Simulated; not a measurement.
# Pb2F4O6, PBE: a self-consistent calculation at fixed positions

Program: an electronic-structure code (development build), plane waves with its own PAW datasets. The cell is a known structure type with other elements put in, at an estimated volume. It was generated, and needn't be a real material.

## Input

Lengths are in Å, energies in eV and positions fractional. Keys for the starting density, mixing and convergence are left out.

```yaml
crystal:
  lattice:
    - [4.680523, 3.974397, 0.0]
    - [4.680523, -3.974397, 0.0]
    - [0.70625, 0.0, -5.24214]
  atoms:
    - { symbol: Pb, position: [0.23788, 0.23788, 0.38996] }
    - { symbol: Pb, position: [0.76212, 0.76212, 0.61004] }
    - { symbol: F, position: [0.79381, 0.40925, 0.16995] }
    - { symbol: F, position: [0.59075, 0.20619, 0.83005] }
    - { symbol: F, position: [0.20619, 0.59075, 0.83005] }
    - { symbol: F, position: [0.40925, 0.79381, 0.16995] }
    - { symbol: O, position: [0.1071, 0.1071, 0.1751] }
    - { symbol: O, position: [0.8929, 0.8929, 0.8249] }
    - { symbol: O, position: [0.89744, 0.2079, 0.0866] }
    - { symbol: O, position: [0.7921, 0.10256, 0.9134] }
    - { symbol: O, position: [0.10256, 0.7921, 0.9134] }
    - { symbol: O, position: [0.2079, 0.89744, 0.0866] }
kpoints:
  mp_grid: { grid: [3, 3, 4], shift: [0.0, 0.0, 0.5] }
magnetization:
  spin_polarized: false
scf:
  occupations: { method: fermi_dirac }
  lower_state_search: "off"
hamiltonian:
  pseudopotentials: { kind: paw }
  xc: pbe
basis:
  ecutwfc: 420
```

## Result

- Free energy: -30404.7467 eV per cell, -2533.7289 eV per atom (its zero depends on the PAW datasets)
- Energy extrapolated to zero smearing: -30404.7144 eV per cell
- Valence electrons: 92
- k-points at the start of the run: 12
- Spin: not polarised

Electrons near each atom are the smooth valence density's integral over a sphere (radii in Å: Pb 1.40, F 0.96, O 0.95). The spheres may overlap, only waves up to 11 Å⁻¹ are summed, and the values aren't ionic charges.

| Atom | Electrons |
|---|---|
| Pb 1 | 12.46 |
| Pb 2 | 12.46 |
| F 3 | 6.80 |
| F 4 | 6.80 |
| F 5 | 6.80 |
| F 6 | 6.80 |
| O 7 | 6.14 |
| O 8 | 6.14 |
| O 9 | 6.06 |
| O 10 | 6.06 |
| O 11 | 6.06 |
| O 12 | 6.06 |

Long-wave Fourier components of the smooth valence density, as its integral over the cell times exp(-iG·r), in electrons:

| h k l | d, Å | Re | Im |
|---|---|---|---|
| 0 1 0 | 6.036 | 14.3 | 0.00 |
| 1 0 0 | 6.036 | 14.3 | 0.00 |
| 0 0 1 | 5.242 | 18.3 | 0.00 |
| 1 1 0 | 4.639 | 5.12 | 0.00 |
| 0 1 1 | 4.140 | -7.01 | 0.00 |
| 1 0 1 | 4.140 | -7.01 | 0.00 |
| 1 -1 0 | 3.974 | 3.39 | 0.00 |
| 0 1 -1 | 3.798 | 22.1 | 0.00 |
| 1 0 -1 | 3.798 | 22.1 | 0.00 |
| 1 1 1 | 3.730 | -5.18 | 0.00 |
| 1 1 -1 | 3.264 | 62.1 | 0.00 |
| 1 -1 1 | 3.167 | -21.4 | 0.00 |
| 1 -1 -1 | 3.167 | -21.4 | 0.00 |
| 0 2 0 | 3.018 | -22.4 | 0.00 |

This state isn't known to be the ground state.
